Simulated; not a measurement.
# Ba3As4Li4, RPBE: a self-consistent calculation at fixed positions

Program: an electronic-structure code (development build), plane waves with its own PAW datasets. The cell matches entry 2008761 of the Crystallography Open Database, at 1.013 times its volume per atom.

## Input

Lengths are in Å, energies in eV and positions fractional. Keys for the starting density, mixing and convergence are left out.

```yaml
crystal:
  lattice:
    - [0.0, 7.205266, 0.0]
    - [4.724228, 0.0, 0.0]
    - [2.362114, 3.602633, -7.856135]
  atoms:
    - { symbol: Ba, position: [0.0, 0.0, 0.0] }
    - { symbol: Ba, position: [0.6315, 0.1315, 0.737] }
    - { symbol: Ba, position: [0.3685, 0.8685, 0.263] }
    - { symbol: As, position: [0.67334, 0.5, 0.0] }
    - { symbol: As, position: [0.32666, 0.5, 0.0] }
    - { symbol: As, position: [0.21219, 0.21219, 0.57562] }
    - { symbol: As, position: [0.78781, 0.78781, 0.42438] }
    - { symbol: Li, position: [0.6221, 0.3211, 0.3578] }
    - { symbol: Li, position: [0.0201, 0.3211, 0.3578] }
    - { symbol: Li, position: [0.3779, 0.6789, 0.6422] }
    - { symbol: Li, position: [0.9799, 0.6789, 0.6422] }
kpoints:
  mp_grid: { grid: [3, 4, 3], shift: [0.0, 0.5, 0.5] }
magnetization:
  spin_polarized: false
scf:
  occupations: { method: fermi_dirac }
  lower_state_search: "off"
hamiltonian:
  pseudopotentials: { kind: paw }
  xc: rpbe
basis:
  ecutwfc: 420
```

## Result

- Free energy: -38157.4222 eV per cell, -3468.8566 eV per atom (its zero depends on the PAW datasets)
- Energy extrapolated to zero smearing: -38157.4182 eV per cell
- Valence electrons: 102
- k-points at the start of the run: 12
- Spin: not polarised

Electrons near each atom are the smooth valence density's integral over a sphere (radii in Å: Ba 1.40, As 1.40, Li 1.40). The spheres may overlap, only waves up to 11 Å⁻¹ are summed, and the values aren't ionic charges.

| Atom | Electrons |
|---|---|
| Ba 1 | 7.39 |
| Ba 2 | 7.41 |
| Ba 3 | 7.41 |
| As 4 | 14.09 |
| As 5 | 14.09 |
| As 6 | 14.04 |
| As 7 | 14.04 |
| Li 8 | 2.63 |
| Li 9 | 2.63 |
| Li 10 | 2.63 |
| Li 11 | 2.63 |

Long-wave Fourier components of the smooth valence density, as the integral over the cell of the density times exp(-iG·r), in electrons:

| h k l | d, Å | Re | Im |
|---|---|---|---|
| 0 0 1 | 7.856 | 3.13 | 0.00 |
| 1 0 0 | 6.550 | -7.58 | 0.00 |
| 1 0 1 | 6.550 | -7.58 | 0.00 |
| 0 1 0 | 4.524 | -8.90 | 0.00 |
| 0 1 1 | 4.524 | -8.90 | 0.00 |
| 1 0 2 | 4.237 | -15.7 | 0.00 |
| 1 0 -1 | 4.237 | -15.7 | 0.00 |
| 1 1 1 | 3.951 | 26.9 | 0.00 |
| 1 -1 0 | 3.951 | 26.9 | 0.00 |
| 0 0 2 | 3.928 | 30.4 | 0.00 |
| 2 0 1 | 3.603 | 16.7 | 0.00 |
| 1 1 0 | 3.530 | -2.84 | 0.00 |
| 1 1 2 | 3.530 | -2.84 | 0.00 |
| 1 -1 1 | 3.530 | -2.84 | 0.00 |

This state isn't known to be the ground state.
